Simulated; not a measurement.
# Pt4Sr2, r2SCAN0: a self-consistent calculation at fixed positions

Program: an electronic-structure code (development build), plane waves with its own PAW datasets. The cell is a known structure type with other elements put in, at an estimated volume. It was generated, and needn't be a real material.

## Input

Lengths are in Å, energies in eV and positions fractional. Keys for the starting density, mixing and convergence are left out.

```yaml
crystal:
  lattice:
    - [0.0, 3.835819, 3.835819]
    - [3.835819, 0.0, 3.835819]
    - [3.835819, 3.835819, 0.0]
  atoms:
    - { symbol: Pt, position: [0.625, 0.625, 0.625] }
    - { symbol: Pt, position: [0.125, 0.625, 0.625] }
    - { symbol: Pt, position: [0.625, 0.625, 0.125] }
    - { symbol: Pt, position: [0.625, 0.125, 0.625] }
    - { symbol: Sr, position: [0.0, 0.0, 0.0] }
    - { symbol: Sr, position: [0.25, 0.25, 0.25] }
kpoints:
  mp_grid: { grid: [2, 2, 2], shift: [0, 0, 0] }
magnetization:
  spin_polarized: false
scf:
  occupations: { method: fermi_dirac }
hamiltonian:
  pseudopotentials: { kind: paw }
  xc: r2scan0
basis:
  ecutwfc: 500
```

## Result

The hybrid ran on the mesh above. Its free energy and density were then corrected to a 4×4×4 mesh, by adding the change that an r2SCAN run showed between the two meshes.

- Free energy: -57248.6252 eV per cell, -9541.4375 eV per atom (its zero depends on the PAW datasets)
- Valence electrons: 92
- k-points at the start of the run: 3
- Spin: not polarised

Electrons near each atom are the smooth valence density's integral over a sphere (radii in Å: Pt 1.40, Sr 1.40). The spheres may overlap, only waves up to 11 Å⁻¹ are summed, and the values aren't ionic charges.

| Atom | Electrons |
|---|---|
| Pt 1 | 17.22 |
| Pt 2 | 17.22 |
| Pt 3 | 17.22 |
| Pt 4 | 17.22 |
| Sr 5 | 8.16 |
| Sr 6 | 8.16 |

Long-wave Fourier components of the smooth valence density, as its integral over the cell times exp(-iG·r), in electrons:

| h k l | d, Å | Re | Im |
|---|---|---|---|
| 0 1 0 | 4.429 | -13.5 | 13.5 |
| 1 0 0 | 4.429 | -13.5 | 13.5 |
| 1 1 1 | 4.429 | -13.5 | -13.5 |
| 0 0 1 | 4.429 | -13.5 | 13.5 |
| 0 1 -1 | 2.712 | 7.92 | 0.00 |
| 1 0 -1 | 2.712 | 7.92 | 0.00 |
| 1 1 2 | 2.712 | 7.92 | 0.00 |
| 1 2 1 | 2.712 | 7.92 | 0.00 |
| 1 -1 0 | 2.712 | 7.92 | 0.00 |
| 2 1 1 | 2.712 | 7.92 | 0.00 |
| 0 2 1 | 2.313 | 14.6 | 14.6 |
| 1 2 2 | 2.313 | 14.6 | -14.6 |
| 2 0 1 | 2.313 | 14.6 | 14.6 |
| 2 1 2 | 2.313 | 14.6 | -14.6 |

This state isn't known to be the ground state.
